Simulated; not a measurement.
# MnSe, PBE: a self-consistent calculation at fixed positions

Program: an electronic-structure code (development build), plane waves with its own PAW datasets. The cell is a known structure type with other elements put in, at an estimated volume. It was generated, and needn't be a real material.

## Input

Lengths are in Å, energies in eV and positions fractional. Keys for the starting density, mixing and convergence are left out.

```yaml
crystal:
  lattice:
    - [0.0, 3.01044176, 3.01044176]
    - [3.01044176, 0.0, 3.01044176]
    - [3.01044176, 3.01044176, 0.0]
  atoms:
    - { symbol: Mn, position: [0.0, 0.0, 0.0], spin: 5.0 }
    - { symbol: Se, position: [0.25, 0.25, 0.25] }
kpoints:
  mp_grid: { grid: [5, 5, 5], shift: [0.0, 0.0, 0.0] }
magnetization:
  spin_polarized: true
scf:
  occupations: { method: fermi_dirac }
hamiltonian:
  pseudopotentials: { kind: paw }
  xc: pbe
basis:
  ecutwfc: 420
```

## Result

- Free energy: -9368.5645 eV per cell, -4684.2822 eV per atom (its zero depends on the PAW datasets)
- Energy extrapolated to zero smearing: -9368.5584 eV per cell
- Valence electrons: 31
- k-points at the start of the run: 10
- Spin: collinear
- Total spin moment of the cell: about 5.0 μB

Electrons near each atom are the smooth valence density's integral over a sphere (radii in Å: Mn 1.40, Se 1.40). The spheres may overlap, only waves up to 11 Å⁻¹ are summed, and the values aren't ionic charges. The spin moments are the program's own, from other spheres that don't overlap.

| Atom | Electrons | Spin moment, μB |
|---|---|---|
| Mn 1 | 13.92 | 4.34 |
| Se 2 | 15.13 | 0.09 |

Long-wave Fourier components of the smooth valence density, as its integral over the cell times exp(-iG·r), in electrons:

| h k l | d, Å | Re | Im |
|---|---|---|---|
| 0 0 1 | 3.476 | 11.1 | -11.9 |
| 0 1 0 | 3.476 | 11.1 | -11.9 |
| 1 0 0 | 3.476 | 11.1 | -11.9 |
| 1 1 1 | 3.476 | 11.1 | 11.9 |
| 0 1 1 | 3.010 | -0.60 | 0.00 |
| 1 0 1 | 3.010 | -0.60 | 0.00 |
| 1 1 0 | 3.010 | -0.60 | 0.00 |
| 0 1 -1 | 2.129 | 16.3 | 0.00 |
| 1 0 -1 | 2.129 | 16.3 | 0.00 |
| 1 1 2 | 2.129 | 16.3 | 0.00 |
| 1 2 1 | 2.129 | 16.3 | 0.00 |
| 1 -1 0 | 2.129 | 16.3 | 0.00 |
| 2 1 1 | 2.129 | 16.3 | 0.00 |
| 0 1 2 | 1.815 | 6.81 | 6.97 |

This state isn't known to be the ground state.
